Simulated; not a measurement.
# VPbO3, a composed functional: a self-consistent calculation at fixed positions

Program: an electronic-structure code (development build), plane waves with its own PAW datasets. The cell matches entry 4000425 of the Crystallography Open Database, at 1.012 times its volume per atom.

## Input

Lengths are in Å, energies in eV and positions fractional. Keys for the starting density, mixing and convergence are left out.

```yaml
crystal:
  lattice:
    - [3.8154859, 0.0, 0.0]
    - [0.0, 3.8154859, 0.0]
    - [0.0, 0.0, 4.68927088]
  atoms:
    - { symbol: V, position: [0.0, 0.0, 0.0] }
    - { symbol: Pb, position: [0.5, 0.5, 0.5708] }
    - { symbol: O, position: [0.5, 0.0, 0.8806] }
    - { symbol: O, position: [0.0, 0.5, 0.8806] }
    - { symbol: O, position: [0.0, 0.0, 0.358] }
kpoints:
  mp_grid: { grid: [5, 5, 4], shift: [0.5, 0.5, 0.0] }
magnetization:
  spin_polarized: false
scf:
  occupations: { method: fermi_dirac }
  lower_state_search: "off"
hamiltonian:
  pseudopotentials: { kind: paw }
  xc: { exchange: { slater: 0.49, b88: 0.51 }, correlation: pbe }
basis:
  ecutwfc: 420
```

## Result

- Free energy: -16286.6032 eV per cell, -3257.3206 eV per atom (its zero depends on the PAW datasets)
- Energy extrapolated to zero smearing: -16286.5334 eV per cell
- Valence electrons: 45
- k-points at the start of the run: 18
- Spin: not polarised

Electrons near each atom are the smooth valence density's integral over a sphere (radii in Å: V 1.40, Pb 1.40, O 0.95). The spheres may overlap, only waves up to 11 Å⁻¹ are summed, and the values aren't ionic charges.

| Atom | Electrons |
|---|---|
| V 1 | 13.40 |
| Pb 2 | 11.91 |
| O 3 | 5.65 |
| O 4 | 5.65 |
| O 5 | 5.64 |

Long-wave Fourier components of the smooth valence density, as its integral over the cell times exp(-iG·r), in electrons:

| h k l | d, Å | Re | Im |
|---|---|---|---|
| 0 0 1 | 4.689 | 5.54 | 7.55 |
| 0 1 0 | 3.816 | 5.30 | 0.00 |
| 1 0 0 | 3.816 | 5.30 | 0.00 |
| 0 1 1 | 2.960 | 12.0 | -6.60 |
| 0 1 -1 | 2.960 | 12.0 | 6.60 |
| 1 0 1 | 2.960 | 12.0 | -6.60 |
| 1 0 -1 | 2.960 | 12.0 | 6.60 |
| 1 1 0 | 2.698 | 10.0 | 0.00 |
| 1 -1 0 | 2.698 | 10.0 | 0.00 |
| 0 0 2 | 2.345 | 10.0 | 6.54 |
| 1 1 1 | 2.338 | -5.85 | -5.47 |
| 1 1 -1 | 2.338 | -5.85 | 5.47 |
| 1 -1 1 | 2.338 | -5.85 | -5.47 |
| 1 -1 -1 | 2.338 | -5.85 | 5.47 |

This state isn't known to be the ground state.
